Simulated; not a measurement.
# Ni4As7, PBEsol: a self-consistent calculation at fixed positions

Program: an electronic-structure code (development build), plane waves with its own PAW datasets. The cell is a crystal's, with a point defect. It was generated, and needn't be a real material.

## Input

Lengths are in Å, energies in eV and positions fractional. Keys for the starting density, mixing and convergence are left out.

```yaml
crystal:
  lattice:
    - [5.776134, -0.138762, 0.042655]
    - [-0.138762, 5.860034, 0.112281]
    - [0.042655, 0.112281, 5.666583]
  atoms:
    - { symbol: Ni, position: [5.4e-05, 0.01125, 0.039916] }
    - { symbol: Ni, position: [0.503106, 0.003773, 0.478792] }
    - { symbol: Ni, position: [0.462324, 0.486002, 0.995646] }
    - { symbol: Ni, position: [0.005448, 0.49354, 0.481901] }
    - { symbol: As, position: [0.389064, 0.369861, 0.387198] }
    - { symbol: As, position: [0.098703, 0.630425, 0.896306] }
    - { symbol: As, position: [0.5883, 0.901664, 0.112647] }
    - { symbol: As, position: [0.612738, 0.613093, 0.606844] }
    - { symbol: As, position: [0.885295, 0.3544, 0.132603] }
    - { symbol: As, position: [0.11708, 0.857211, 0.376971] }
    - { symbol: As, position: [0.361041, 0.101932, 0.900417] }
kpoints:
  mp_grid: { grid: [3, 3, 3], shift: [0.5, 0.0, 0.0] }
magnetization:
  spin_polarized: false
scf:
  occupations: { method: gaussian, width: 0.0865 }
  lower_state_search: "off"
hamiltonian:
  pseudopotentials: { kind: paw }
  xc: pbesol
basis:
  ecutwfc: 420
```

## Result

- Free energy: -56910.3715 eV per cell, -5173.6701 eV per atom (its zero depends on the PAW datasets)
- Energy extrapolated to zero smearing: -56910.3526 eV per cell
- Valence electrons: 177
- k-points at the start of the run: 14
- Spin: not polarised

Electrons near each atom are the smooth valence density's integral over a sphere (radii in Å: Ni 1.38, As 1.40). The spheres may overlap, only waves up to 11 Å⁻¹ are summed, and the values aren't ionic charges.

| Atom | Electrons |
|---|---|
| Ni 1 | 18.15 |
| Ni 2 | 17.85 |
| Ni 3 | 17.89 |
| Ni 4 | 17.87 |
| As 5 | 14.31 |
| As 6 | 14.14 |
| As 7 | 14.41 |
| As 8 | 14.19 |
| As 9 | 14.27 |
| As 10 | 14.07 |
| As 11 | 14.43 |

Long-wave Fourier components of the smooth valence density, as the integral over the cell of the density times exp(-iG·r), in electrons:

| h k l | d, Å | Re | Im |
|---|---|---|---|
| 0 1 0 | 5.852 | -6.57 | 4.55 |
| 1 0 0 | 5.771 | -9.01 | -15.0 |
| 0 0 1 | 5.663 | 10.0 | -19.9 |
| 1 -1 0 | 4.211 | -5.78 | -9.86 |
| 0 1 1 | 4.152 | 3.31 | -17.8 |
| 1 0 1 | 4.075 | 11.5 | -9.14 |
| 1 1 0 | 4.013 | -10.7 | 2.80 |
| 1 0 -1 | 4.009 | 3.25 | 7.54 |
| 0 1 -1 | 3.991 | 18.9 | 2.70 |
| 1 -1 -1 | 3.406 | 13.6 | 4.95 |
| 1 -1 1 | 3.353 | 28.7 | 13.6 |
| 1 1 1 | 3.335 | 30.2 | -6.09 |
| 1 1 -1 | 3.217 | 27.8 | 7.42 |
| 0 2 0 | 2.926 | 54.9 | 10.1 |

This state isn't known to be the ground state. Spin polarisation was switched off, and a magnetic state may lie much lower.
